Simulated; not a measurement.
# Cd2O2Cl2H2, r2SCAN: a self-consistent calculation at fixed positions

Program: an electronic-structure code (development build), plane waves with its own PAW datasets. The cell is strained, with displaced atoms. It was generated, and needn't be a real material.

## Input

Lengths are in Å, energies in eV and positions fractional. Keys for the starting density, mixing and convergence are left out.

```yaml
crystal:
  lattice:
    - [3.547708, -0.031527, -0.046355]
    - [-1.801157, 3.155768, 0.038038]
    - [-0.129403, 0.0479, 10.077839]
  atoms:
    - { symbol: Cd, position: [0.337595, 0.67536, 0.006063] }
    - { symbol: Cd, position: [0.672906, 0.339657, 0.507373] }
    - { symbol: O, position: [0.001952, 0.98863, 0.088106] }
    - { symbol: O, position: [0.993451, 0.991242, 0.588375] }
    - { symbol: Cl, position: [0.331013, 0.667348, 0.34513] }
    - { symbol: Cl, position: [0.662971, 0.341576, 0.841413] }
    - { symbol: H, position: [0.993477, 0.998352, 0.177671] }
    - { symbol: H, position: [0.994439, 0.99035, 0.681845] }
kpoints:
  mp_grid: { grid: [6, 6, 2], shift: [0.5, 0.5, 0.0] }
magnetization:
  spin_polarized: false
scf:
  occupations: { method: fermi_dirac }
  lower_state_search: "off"
hamiltonian:
  pseudopotentials: { kind: paw }
  xc: r2scan
basis:
  ecutwfc: 500
```

## Result

- Free energy: -19877.2390 eV per cell, -2484.6549 eV per atom (its zero depends on the PAW datasets)
- Energy extrapolated to zero smearing: -19877.2390 eV per cell
- Valence electrons: 68
- k-points at the start of the run: 36
- Spin: not polarised

Electrons near each atom are the smooth valence density's integral over a sphere (radii in Å: Cd 1.40, O 0.95, Cl 1.28, H 0.66). The spheres may overlap, only waves up to 11 Å⁻¹ are summed, and the values aren't ionic charges.

| Atom | Electrons |
|---|---|
| Cd 1 | 18.71 |
| Cd 2 | 18.72 |
| O 3 | 5.94 |
| O 4 | 5.90 |
| Cl 5 | 6.29 |
| Cl 6 | 6.28 |
| H 7 | 1.23 |
| H 8 | 1.12 |

Long-wave Fourier components of the smooth valence density, as its integral over the cell times exp(-iG·r), in electrons:

| h k l | d, Å | Re | Im |
|---|---|---|---|
| 0 0 1 | 10.075 | -0.10 | 0.26 |
| 0 0 2 | 5.037 | 33.5 | -3.65 |
| 0 0 3 | 3.358 | 0.01 | 0.03 |
| 0 1 0 | 3.139 | -7.22 | 1.38 |
| 1 -1 0 | 3.111 | -7.32 | -0.81 |
| 1 0 0 | 3.065 | -6.94 | 0.55 |
| 0 1 1 | 3.005 | 7.08 | 19.8 |
| 1 -1 -1 | 2.996 | -6.10 | 19.2 |
| 0 1 -1 | 2.990 | -4.92 | 20.3 |
| 1 -1 1 | 2.950 | 5.72 | 19.4 |
| 1 0 -1 | 2.947 | 5.27 | -19.9 |
| 1 0 1 | 2.918 | -6.71 | -20.0 |
| 1 -1 -2 | 2.680 | -7.96 | 9.58 |
| 0 1 2 | 2.675 | -7.62 | -9.14 |

This state isn't known to be the ground state.
